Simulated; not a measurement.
# Pd8I4F4, r2SCAN: a self-consistent calculation at fixed positions

Program: an electronic-structure code (development build), plane waves with its own PAW datasets. The cell is a known structure type with other elements put in, at an estimated volume. It was generated, and needn't be a real material.

## Input

Lengths are in Å, energies in eV and positions fractional. Keys for the starting density, mixing and convergence are left out.

```yaml
crystal:
  lattice:
    - [0.0, 6.493605, 0.0]
    - [8.187003, -3.246803, 0.0]
    - [1.254416, 0.0, -6.105626]
  atoms:
    - { symbol: Pd, position: [0.76004, 0.85326, 0.77805] }
    - { symbol: Pd, position: [0.90678, 0.14674, 0.72195] }
    - { symbol: Pd, position: [0.23996, 0.14674, 0.22195] }
    - { symbol: Pd, position: [0.09322, 0.85326, 0.27805] }
    - { symbol: Pd, position: [0.34078, 0.4898, 0.78933] }
    - { symbol: Pd, position: [0.85098, 0.5102, 0.71067] }
    - { symbol: Pd, position: [0.65922, 0.5102, 0.21067] }
    - { symbol: Pd, position: [0.14902, 0.4898, 0.28933] }
    - { symbol: I, position: [0.4464, 0.22788, 0.67677] }
    - { symbol: I, position: [0.21852, 0.77212, 0.82323] }
    - { symbol: I, position: [0.5536, 0.77212, 0.32323] }
    - { symbol: I, position: [0.78148, 0.22788, 0.17677] }
    - { symbol: F, position: [0.6605, 0.6056, 0.8411] }
    - { symbol: F, position: [0.0549, 0.3944, 0.6589] }
    - { symbol: F, position: [0.3395, 0.3944, 0.1589] }
    - { symbol: F, position: [0.9451, 0.6056, 0.3411] }
kpoints:
  mp_grid: { grid: [3, 3, 3], shift: [0.0, 0.0, 0.5] }
magnetization:
  spin_polarized: false
scf:
  occupations: { method: fermi_dirac, width: 0.0662 }
  lower_state_search: "off"
hamiltonian:
  pseudopotentials: { kind: paw }
  xc: r2scan
basis:
  ecutwfc: 500
```

## Result

- Free energy: -89224.1204 eV per cell, -5576.5075 eV per atom (its zero depends on the PAW datasets)
- Energy extrapolated to zero smearing: -89224.0047 eV per cell
- Valence electrons: 240
- k-points at the start of the run: 10
- Spin: not polarised

Electrons near each atom are the smooth valence density's integral over a sphere (radii in Å: Pd 1.40, I 1.40, F 0.96). The spheres may overlap, only waves up to 11 Å⁻¹ are summed, and the values aren't ionic charges.

| Atom | Electrons |
|---|---|
| Pd 1 | 17.24 |
| Pd 2 | 17.24 |
| Pd 3 | 17.24 |
| Pd 4 | 17.24 |
| Pd 5 | 17.36 |
| Pd 6 | 17.36 |
| Pd 7 | 17.36 |
| Pd 8 | 17.36 |
| I 9 | 15.02 |
| I 10 | 15.02 |
| I 11 | 15.02 |
| I 12 | 15.02 |
| F 13 | 6.84 |
| F 14 | 6.84 |
| F 15 | 6.84 |
| F 16 | 6.84 |

Long-wave Fourier components of the smooth valence density, as its integral over the cell times exp(-iG·r), in electrons:

| h k l | d, Å | Re | Im |
|---|---|---|---|
| 0 1 0 | 8.020 | -39.0 | 0.00 |
| 1 -1 0 | 6.019 | 13.8 | 0.00 |
| 1 0 0 | 6.019 | 13.8 | 0.00 |
| 1 0 1 | 4.458 | -26.6 | 0.00 |
| 1 -1 -1 | 4.458 | 26.6 | 0.00 |
| 1 0 -1 | 4.133 | 9.33 | 0.00 |
| 1 -1 1 | 4.133 | -9.33 | 0.00 |
| 1 1 0 | 4.127 | 1.74 | 0.00 |
| 1 -2 0 | 4.127 | 1.74 | 0.00 |
| 0 2 0 | 4.010 | -1.45 | 0.00 |
| 1 1 1 | 3.696 | 1.34 | 0.00 |
| 1 -2 -1 | 3.696 | -1.34 | 0.00 |
| 2 -1 0 | 3.247 | -33.7 | 0.00 |
| 1 1 -1 | 3.197 | 34.5 | 0.00 |

This state isn't known to be the ground state.
